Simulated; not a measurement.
# Tm2Si2O7, r2SCAN: a self-consistent calculation at fixed positions

Program: an electronic-structure code (development build), plane waves with its own PAW datasets. The cell is disordered. It was generated, and needn't be a real material.

## Input

Lengths are in Å, energies in eV and positions fractional. Keys for the starting density, mixing and convergence are left out.

```yaml
crystal:
  lattice:
    - [5.844004, 0.174152, 0.005067]
    - [0.716769, 5.05364, -0.362138]
    - [-0.520751, -0.637496, 5.357996]
  atoms:
    - { symbol: Tm, position: [0.81891, 0.665938, 0.586646] }
    - { symbol: Tm, position: [0.206457, 0.05801, 0.427219] }
    - { symbol: Si, position: [0.258139, 0.694803, 0.923369] }
    - { symbol: Si, position: [0.606189, 0.341269, 0.904823] }
    - { symbol: O, position: [0.930845, 0.725507, 0.08827] }
    - { symbol: O, position: [0.93103, 0.373251, 0.127206] }
    - { symbol: O, position: [0.532482, 0.951989, 0.04034] }
    - { symbol: O, position: [0.377844, 0.572715, 0.55014] }
    - { symbol: O, position: [0.64162, 0.16315, 0.42073] }
    - { symbol: O, position: [0.19236, 0.526099, 0.255109] }
    - { symbol: O, position: [0.996449, 0.09556, 0.856515] }
kpoints:
  mp_grid: { grid: [3, 4, 4], shift: [0.5, 0.0, 0.0] }
magnetization:
  spin_polarized: false
scf:
  occupations: { method: fermi_dirac }
  lower_state_search: standard
hamiltonian:
  pseudopotentials: { kind: paw }
  xc: r2scan
basis:
  ecutwfc: 500
```

## Result

- Free energy: -31087.4384 eV per cell, -2826.1308 eV per atom (its zero depends on the PAW datasets)
- Energy extrapolated to zero smearing: -31087.0800 eV per cell
- Valence electrons: 96
- k-points at the start of the run: 26
- Spin: not polarised

Electrons near each atom are the smooth valence density's integral over a sphere (radii in Å: Tm 1.40, Si 1.40, O 0.95). The spheres may overlap, only waves up to 11 Å⁻¹ are summed, and the values aren't ionic charges.

| Atom | Electrons |
|---|---|
| Tm 1 | 20.64 |
| Tm 2 | 20.62 |
| Si 3 | 3.13 |
| Si 4 | 2.78 |
| O 5 | 5.43 |
| O 6 | 5.43 |
| O 7 | 5.40 |
| O 8 | 5.49 |
| O 9 | 5.39 |
| O 10 | 5.44 |
| O 11 | 5.45 |

Long-wave Fourier components of the smooth valence density, as its integral over the cell times exp(-iG·r), in electrons:

| h k l | d, Å | Re | Im |
|---|---|---|---|
| 1 0 0 | 5.749 | 16.1 | -0.83 |
| 0 0 1 | 5.300 | -23.3 | -6.15 |
| 0 1 0 | 4.955 | 4.15 | 8.66 |
| 1 1 0 | 4.075 | -15.8 | -11.0 |
| 1 0 -1 | 4.034 | 14.4 | 5.97 |
| 0 1 -1 | 4.012 | 7.91 | 1.65 |
| 1 0 1 | 3.772 | -14.7 | 4.34 |
| 1 1 -1 | 3.599 | 6.71 | 8.12 |
| 1 -1 0 | 3.497 | 9.72 | -18.2 |
| 0 1 1 | 3.324 | -11.3 | -8.91 |
| 1 -1 1 | 3.049 | -16.6 | 30.8 |
| 1 1 1 | 2.956 | 5.81 | 10.2 |
| 2 0 0 | 2.875 | -14.0 | 5.40 |
| 1 -1 -1 | 2.804 | -17.6 | 8.52 |

This state isn't known to be the ground state.
